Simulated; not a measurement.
# HoNiGe3, PBE: a self-consistent calculation at fixed positions

Program: an electronic-structure code (development build), plane waves with its own PAW datasets. The cell is a known structure type with other elements put in, then strained and with its atoms displaced. It was generated, and needn't be a real material.

## Input

Lengths are in Å, energies in eV and positions fractional. Keys for the starting density, mixing and convergence are left out.

```yaml
crystal:
  lattice:
    - [-0.034114, 4.189579, 0.014977]
    - [4.261634, -0.034114, -0.001942]
    - [2.115978, 2.060628, -4.690286]
  atoms:
    - { symbol: Ho, position: [0.962263, 0.033819, 0.013953] }
    - { symbol: Ni, position: [0.663297, 0.634612, 0.659327] }
    - { symbol: Ge, position: [0.482634, 0.434877, 0.168166] }
    - { symbol: Ge, position: [0.77246, 0.280883, 0.477396] }
    - { symbol: Ge, position: [0.198282, 0.703449, 0.513797] }
kpoints:
  mp_grid: { grid: [5, 5, 4], shift: [0.0, 0.0, 0.0] }
magnetization:
  spin_polarized: false
scf:
  occupations: { method: tetrahedron }
  lower_state_search: "off"
hamiltonian:
  pseudopotentials: { kind: paw }
  xc: pbe
basis:
  ecutwfc: 420
```

## Result

- Free energy: -30042.2873 eV per cell, -6008.4575 eV per atom (its zero depends on the PAW datasets)
- Valence electrons: 81
- k-points at the start of the run: 51
- Spin: not polarised

Electrons near each atom are the smooth valence density's integral over a sphere (radii in Å: Ho 1.40, Ni 1.38, Ge 1.40). The spheres may overlap, only waves up to 11 Å⁻¹ are summed, and the values aren't ionic charges.

| Atom | Electrons |
|---|---|
| Ho 1 | 19.08 |
| Ni 2 | 18.50 |
| Ge 3 | 13.26 |
| Ge 4 | 13.52 |
| Ge 5 | 13.48 |

Long-wave Fourier components of the smooth valence density, as its integral over the cell times exp(-iG·r), in electrons:

| h k l | d, Å | Re | Im |
|---|---|---|---|
| 0 0 1 | 4.697 | -9.11 | 1.00 |
| 0 1 1 | 3.882 | 5.01 | -12.5 |
| 0 1 0 | 3.879 | -9.99 | 3.36 |
| 1 0 0 | 3.836 | 1.56 | 15.9 |
| 1 0 1 | 3.816 | -0.11 | -2.63 |
| 1 -1 0 | 3.012 | 15.6 | -0.22 |
| 1 1 1 | 2.963 | 17.0 | -5.21 |
| 1 -1 -1 | 2.542 | 25.4 | 3.35 |
| 1 -1 1 | 2.529 | 25.5 | 8.43 |
| 0 1 2 | 2.524 | 23.8 | 7.72 |
| 0 1 -1 | 2.522 | 29.2 | -8.04 |
| 1 0 -1 | 2.517 | 14.3 | -4.91 |
| 1 1 0 | 2.511 | 30.9 | -5.03 |
| 1 1 2 | 2.501 | 18.7 | 1.08 |

This state isn't known to be the ground state.
